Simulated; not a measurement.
# P8Pa6, a composed functional: a self-consistent calculation at fixed positions

Program: an electronic-structure code (development build), plane waves with its own PAW datasets. The cell matches entry 1539336 of the Crystallography Open Database, at 0.976 times its volume per atom.

## Input

Lengths are in Å, energies in eV and positions fractional. Keys for the starting density, mixing and convergence are left out.

```yaml
crystal:
  lattice:
    - [-4.08845725, 4.08845725, 4.08845725]
    - [4.08845725, -4.08845725, 4.08845725]
    - [4.08845725, 4.08845725, -4.08845725]
  atoms:
    - { symbol: P, position: [0.166, 0.166, 0.166] }
    - { symbol: P, position: [0.834, 0.5, 0.0] }
    - { symbol: P, position: [0.5, 0.0, 0.334] }
    - { symbol: P, position: [0.0, 0.834, 0.5] }
    - { symbol: P, position: [0.334, 0.5, 0.0] }
    - { symbol: P, position: [0.666, 0.666, 0.666] }
    - { symbol: P, position: [0.0, 0.334, 0.5] }
    - { symbol: P, position: [0.5, 0.0, 0.834] }
    - { symbol: Pa, position: [0.25, 0.625, 0.375] }
    - { symbol: Pa, position: [0.375, 0.25, 0.625] }
    - { symbol: Pa, position: [0.75, 0.875, 0.125] }
    - { symbol: Pa, position: [0.125, 0.75, 0.875] }
    - { symbol: Pa, position: [0.625, 0.375, 0.25] }
    - { symbol: Pa, position: [0.875, 0.125, 0.75] }
kpoints:
  mp_grid: { grid: [3, 3, 3], shift: [0.5, 0.5, 0.5] }
magnetization:
  spin_polarized: false
scf:
  occupations: { method: fermi_dirac, width: 0.0183 }
  lower_state_search: "off"
hamiltonian:
  pseudopotentials: { kind: paw }
  xc:
    exchange: { pbe: { weight: 1.0, kappa: 1.145, mu: 0.1243 } }
    correlation: lyp
basis:
  ecutwfc: 420
```

## Result

- Free energy: -86539.7445 eV per cell, -6181.4103 eV per atom (its zero depends on the PAW datasets)
- Energy extrapolated to zero smearing: -86539.7327 eV per cell
- Valence electrons: 118
- k-points at the start of the run: 4
- Spin: not polarised

Electrons near each atom are the smooth valence density's integral over a sphere (radii in Å: P 1.39, Pa 1.40). The spheres may overlap, only waves up to 11 Å⁻¹ are summed, and the values aren't ionic charges.

| Atom | Electrons |
|---|---|
| P 1 | 4.85 |
| P 2 | 4.85 |
| P 3 | 4.85 |
| P 4 | 4.85 |
| P 5 | 4.85 |
| P 6 | 4.85 |
| P 7 | 4.85 |
| P 8 | 4.85 |
| Pa 9 | 9.80 |
| Pa 10 | 9.80 |
| Pa 11 | 9.80 |
| Pa 12 | 9.80 |
| Pa 13 | 9.80 |
| Pa 14 | 9.80 |

Long-wave Fourier components of the smooth valence density, as the integral over the cell of the density times exp(-iG·r), in electrons:

| h k l | d, Å | Re | Im |
|---|---|---|---|
| 0 1 1 | 3.338 | 4.44 | 11.9 |
| 0 1 -2 | 3.338 | 4.44 | 11.9 |
| 0 2 -1 | 3.338 | -4.44 | 11.9 |
| 1 0 1 | 3.338 | 4.44 | 11.9 |
| 1 0 -2 | 3.338 | -4.44 | -11.9 |
| 1 1 0 | 3.338 | 4.44 | 11.9 |
| 1 1 -2 | 3.338 | -4.44 | -11.9 |
| 1 -2 0 | 3.338 | 4.44 | 11.9 |
| 1 -2 1 | 3.338 | -4.44 | -11.9 |
| 2 0 -1 | 3.338 | 4.44 | -11.9 |
| 2 -1 0 | 3.338 | -4.44 | 11.9 |
| 2 -1 -1 | 3.338 | -4.44 | 11.9 |
| 0 0 2 | 2.891 | -5.19 | 0.00 |
| 0 2 0 | 2.891 | -5.19 | 0.00 |

This state isn't known to be the ground state.
